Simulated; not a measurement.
# CsGa2, a composed functional: a self-consistent calculation at fixed positions

Program: an electronic-structure code (development build), plane waves with its own PAW datasets. The cell is a known structure type with other elements put in, then strained and with its atoms displaced. It was generated, and needn't be a real material.

## Input

Lengths are in Å, energies in eV and positions fractional. Keys for the starting density, mixing and convergence are left out.

```yaml
crystal:
  lattice:
    - [2.368556, 4.054075, -0.059341]
    - [-2.350744, 4.043792, 0.081108]
    - [-0.115938, 0.010374, 3.870673]
  atoms:
    - { symbol: Cs, position: [0.029133, 0.988007, 0.026609] }
    - { symbol: Ga, position: [0.343232, 0.349131, 0.504291] }
    - { symbol: Ga, position: [0.64864, 0.673068, 0.538169] }
kpoints:
  mp_grid: { grid: [3, 3, 3], shift: [0, 0, 0] }
magnetization:
  spin_polarized: false
scf:
  occupations: { method: gaussian, width: 0.2539 }
hamiltonian:
  pseudopotentials: { kind: paw }
  xc:
    exchange: pbe
    correlation: pbe
    exx: [{ coeff: 0.347, omega: 0.8 }, { coeff: 0.095 }]
basis:
  ecutwfc: 420
```

## Result

The hybrid ran on the mesh above. Its free energy and density were then corrected to a 5×5×5 mesh, by adding the change that a PBE run showed between the two meshes.

- Free energy: -13242.2980 eV per cell, -4414.0993 eV per atom (its zero depends on the PAW datasets)
- Valence electrons: 35
- k-points at the start of the run: 14
- Spin: not polarised

Electrons near each atom are the smooth valence density's integral over a sphere (radii in Å: Cs 1.40, Ga 1.40). The spheres may overlap, only waves up to 11 Å⁻¹ are summed, and the values aren't ionic charges.

| Atom | Electrons |
|---|---|
| Cs 1 | 6.78 |
| Ga 2 | 11.95 |
| Ga 3 | 11.94 |

Long-wave Fourier components of the smooth valence density, as its integral over the cell times exp(-iG·r), in electrons:

| h k l | d, Å | Re | Im |
|---|---|---|---|
| 1 0 0 | 4.082 | -7.31 | -1.18 |
| 0 1 0 | 4.065 | -6.22 | 1.12 |
| 1 1 0 | 4.049 | -3.56 | -0.14 |
| 0 0 1 | 3.865 | -15.9 | 1.97 |
| 0 1 1 | 2.880 | 10.2 | -1.81 |
| 1 0 -1 | 2.878 | 14.2 | 1.82 |
| 1 1 1 | 2.804 | 10.9 | -2.21 |
| 1 1 -1 | 2.788 | 7.68 | 0.61 |
| 1 0 1 | 2.740 | 10.6 | -1.71 |
| 0 1 -1 | 2.728 | 12.9 | 1.23 |
| 1 -1 0 | 2.357 | 16.8 | 1.12 |
| 2 1 0 | 2.347 | 16.5 | -0.68 |
| 1 2 0 | 2.338 | 16.5 | -1.78 |
| 1 -1 -1 | 2.068 | -12.9 | -3.27 |

This state isn't known to be the ground state.
